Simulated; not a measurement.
# Ni5Nd2Si4, a composed functional: a self-consistent calculation at fixed positions

Program: an electronic-structure code (development build), plane waves with its own PAW datasets. The cell is a known structure type with other elements put in, at an estimated volume. It was generated, and needn't be a real material.

## Input

Lengths are in Å, energies in eV and positions fractional. Keys for the starting density, mixing and convergence are left out.

```yaml
crystal:
  lattice:
    - [0.0, 5.477784, 0.0]
    - [5.256932, -2.738892, 0.0]
    - [1.015814, 2.738892, -5.904938]
  atoms:
    - { symbol: Ni, position: [0.5, 0.5, 0.5] }
    - { symbol: Nd, position: [0.0772, 0.8031, 0.6487] }
    - { symbol: Nd, position: [0.9228, 0.1969, 0.3513] }
    - { symbol: Ni, position: [0.4546, 0.2779, 0.8707] }
    - { symbol: Ni, position: [0.0474, 0.7221, 0.1293] }
    - { symbol: Ni, position: [0.5454, 0.7221, 0.1293] }
    - { symbol: Ni, position: [0.9526, 0.2779, 0.8707] }
    - { symbol: Si, position: [0.459, 0.057, 0.139] }
    - { symbol: Si, position: [0.541, 0.943, 0.861] }
    - { symbol: Si, position: [0.381, 0.603, 0.841] }
    - { symbol: Si, position: [0.619, 0.397, 0.159] }
kpoints:
  mp_grid: { grid: [4, 4, 3], shift: [0.0, 0.5, 0.5] }
magnetization:
  spin_polarized: false
scf:
  occupations: { method: fermi_dirac }
  lower_state_search: "off"
hamiltonian:
  pseudopotentials: { kind: paw }
  xc:
    exchange: { pbe: { weight: 1.0, kappa: 0.817, mu: 0.2033 } }
    correlation: { pbe: { weight: 1.0, beta: 0.0318 } }
basis:
  ecutwfc: 420
```

## Result

- Free energy: -46430.6850 eV per cell, -4220.9714 eV per atom (its zero depends on the PAW datasets)
- Energy extrapolated to zero smearing: -46429.9855 eV per cell
- Valence electrons: 134
- k-points at the start of the run: 24
- Spin: not polarised

Electrons near each atom are the smooth valence density's integral over a sphere (radii in Å: Ni 1.38, Nd 1.40, Si 1.40). The spheres may overlap, only waves up to 11 Å⁻¹ are summed, and the values aren't ionic charges.

| Atom | Electrons |
|---|---|
| Ni 1 | 17.80 |
| Nd 2 | 11.51 |
| Nd 3 | 11.51 |
| Ni 4 | 18.11 |
| Ni 5 | 18.11 |
| Ni 6 | 18.11 |
| Ni 7 | 18.11 |
| Si 8 | 5.07 |
| Si 9 | 5.07 |
| Si 10 | 4.67 |
| Si 11 | 4.67 |

Long-wave Fourier components of the smooth valence density, as its integral over the cell times exp(-iG·r), in electrons:

| h k l | d, Å | Re | Im |
|---|---|---|---|
| 0 0 1 | 5.905 | 22.8 | 0.00 |
| 0 1 0 | 5.181 | -20.1 | 0.00 |
| 1 0 1 | 4.611 | 9.51 | 0.00 |
| 1 -1 0 | 4.611 | 9.51 | 0.00 |
| 1 0 0 | 4.361 | -6.87 | 0.00 |
| 1 -1 1 | 4.361 | -6.87 | 0.00 |
| 0 1 1 | 4.270 | 32.3 | 0.00 |
| 0 1 -1 | 3.603 | -22.0 | 0.00 |
| 1 0 2 | 3.180 | -22.0 | 0.00 |
| 1 -1 -1 | 3.180 | -22.0 | 0.00 |
| 0 0 2 | 2.953 | 5.48 | 0.00 |
| 1 0 -1 | 2.943 | -0.83 | 0.00 |
| 1 -1 2 | 2.943 | -0.83 | 0.00 |
| 1 1 1 | 2.936 | -25.9 | 0.00 |

This state isn't known to be the ground state.
